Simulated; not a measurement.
# W2C2, PBE: a self-consistent calculation at fixed positions

Program: an electronic-structure code (development build), plane waves with its own PAW datasets. The cell is disordered. It was generated, and needn't be a real material.

## Input

Lengths are in Å, energies in eV and positions fractional. Keys for the starting density, mixing and convergence are left out.

```yaml
crystal:
  lattice:
    - [3.505907, 0.631988, 0.681877]
    - [-0.120459, 3.359047, -0.625628]
    - [0.571372, -0.695086, 3.84149]
  atoms:
    - { symbol: W, position: [0.320091, 0.006839, 0.2328], spin: 1.0 }
    - { symbol: W, position: [0.926234, 0.398758, 0.975862], spin: 1.0 }
    - { symbol: C, position: [0.703933, 0.175702, 0.530063] }
    - { symbol: C, position: [0.101639, 0.679886, 0.579633] }
kpoints:
  mp_grid: { grid: [5, 6, 5], shift: [0.0, 0.0, 0.5] }
magnetization:
  spin_polarized: true
scf:
  occupations: { method: fermi_dirac }
hamiltonian:
  pseudopotentials: { kind: paw }
  xc: pbe
basis:
  ecutwfc: 420
```

## Result

- Free energy: -21265.6034 eV per cell, -5316.4009 eV per atom (its zero depends on the PAW datasets)
- Energy extrapolated to zero smearing: -21265.5672 eV per cell
- Valence electrons: 36
- k-points at the start of the run: 76
- Spin: collinear, with every site's spin moment under 0.01 μB

Electrons near each atom are the smooth valence density's integral over a sphere (radii in Å: W 1.40, C 1.06). The spheres may overlap, only waves up to 11 Å⁻¹ are summed, and the values aren't ionic charges.

| Atom | Electrons |
|---|---|
| W 1 | 13.37 |
| W 2 | 13.16 |
| C 3 | 3.92 |
| C 4 | 3.92 |

Long-wave Fourier components of the smooth valence density, as its integral over the cell times exp(-iG·r), in electrons:

| h k l | d, Å | Re | Im |
|---|---|---|---|
| 0 0 1 | 3.448 | 4.32 | -5.40 |
| 1 0 0 | 3.374 | 5.22 | -2.90 |
| 0 1 0 | 3.108 | 1.54 | -4.91 |
| 1 0 1 | 3.000 | -1.67 | 6.56 |
| 0 1 -1 | 2.990 | -5.02 | 4.37 |
| 1 1 0 | 2.606 | -3.85 | -7.76 |
| 1 -1 1 | 2.338 | -6.86 | 0.92 |
| 1 1 -1 | 2.150 | 0.74 | -8.65 |
| 1 0 -1 | 2.073 | 7.04 | -1.85 |
| 1 -1 0 | 2.061 | -8.05 | -3.49 |
| 1 1 1 | 2.015 | -6.72 | -3.89 |
| 0 1 1 | 1.948 | -2.81 | -6.41 |
| 0 1 -2 | 1.862 | -6.65 | -0.77 |
| 1 -1 2 | 1.830 | -4.09 | 3.62 |

This state isn't known to be the ground state.
